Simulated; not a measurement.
# Ti2N2Br2, a composed functional: a self-consistent calculation at fixed positions

Program: an electronic-structure code (development build), plane waves with its own PAW datasets. The cell is strained, with displaced atoms. It was generated, and needn't be a real material.

## Input

Lengths are in Å, energies in eV and positions fractional. Keys for the starting density, mixing and convergence are left out.

```yaml
crystal:
  lattice:
    - [3.982421, -0.015207, 0.009653]
    - [-0.012968, 3.483575, 0.008984]
    - [0.02048, 0.022351, 8.624484]
  atoms:
    - { symbol: Ti, position: [0.019747, 0.512218, 0.0828], spin: 1.0 }
    - { symbol: Ti, position: [0.525787, 0.047614, 0.93356], spin: 1.0 }
    - { symbol: "N", position: [0.980837, 0.958782, 0.970185] }
    - { symbol: "N", position: [0.487217, 0.514895, 0.061353] }
    - { symbol: Br, position: [0.992654, 0.022594, 0.335423] }
    - { symbol: Br, position: [0.492717, 0.4954, 0.662585] }
kpoints:
  mp_grid: { grid: [3, 3, 1], shift: [0, 0, 0] }
magnetization:
  spin_polarized: true
scf:
  occupations: { method: fermi_dirac }
hamiltonian:
  pseudopotentials: { kind: paw }
  xc:
    exchange: pbe
    correlation: pbe
    exx: [{ coeff: 0.257, omega: 0.612 }, { coeff: 0.117 }]
basis:
  ecutwfc: 420
```

## Result

The hybrid ran on the mesh above. Its free energy and density were then corrected to a 5×5×2 mesh, by adding the change that a PBE run showed between the two meshes.

- Free energy: -11343.6242 eV per cell, -1890.6040 eV per atom (its zero depends on the PAW datasets)
- Valence electrons: 48
- k-points at the start of the run: 5
- Spin: collinear, with every site's spin moment under 0.01 μB

Electrons near each atom are the smooth valence density's integral over a sphere (radii in Å: Ti 1.40, N 1.02, Br 1.40). The spheres may overlap, only waves up to 11 Å⁻¹ are summed, and the values aren't ionic charges.

| Atom | Electrons |
|---|---|
| Ti 1 | 11.64 |
| Ti 2 | 11.31 |
| N 3 | 5.09 |
| N 4 | 5.02 |
| Br 5 | 6.03 |
| Br 6 | 5.99 |

Long-wave Fourier components of the smooth valence density, as the integral over the cell of the density times exp(-iG·r), in electrons:

| h k l | d, Å | Re | Im |
|---|---|---|---|
| 0 0 1 | 8.624 | 22.2 | -1.97 |
| 0 0 2 | 4.312 | 13.1 | -2.59 |
| 1 0 0 | 3.982 | 0.05 | 0.48 |
| 1 0 1 | 3.622 | -1.02 | -11.0 |
| 1 0 -1 | 3.609 | 0.87 | 11.9 |
| 0 1 0 | 3.483 | -0.48 | -1.01 |
| 0 1 1 | 3.236 | 0.99 | 3.06 |
| 0 1 -1 | 3.224 | -0.62 | -3.07 |
| 1 0 2 | 2.933 | -2.63 | -2.32 |
| 1 0 -2 | 2.919 | 1.68 | 3.37 |
| 0 0 3 | 2.875 | 11.9 | -1.58 |
| 0 1 2 | 2.717 | 3.42 | 17.8 |
| 0 1 -2 | 2.703 | -0.51 | -17.4 |
| 1 -1 0 | 2.632 | -2.34 | -0.03 |

This state isn't known to be the ground state. A hybrid can settle in a wrong state on a partly filled d or f shell, so these values are doubtful.
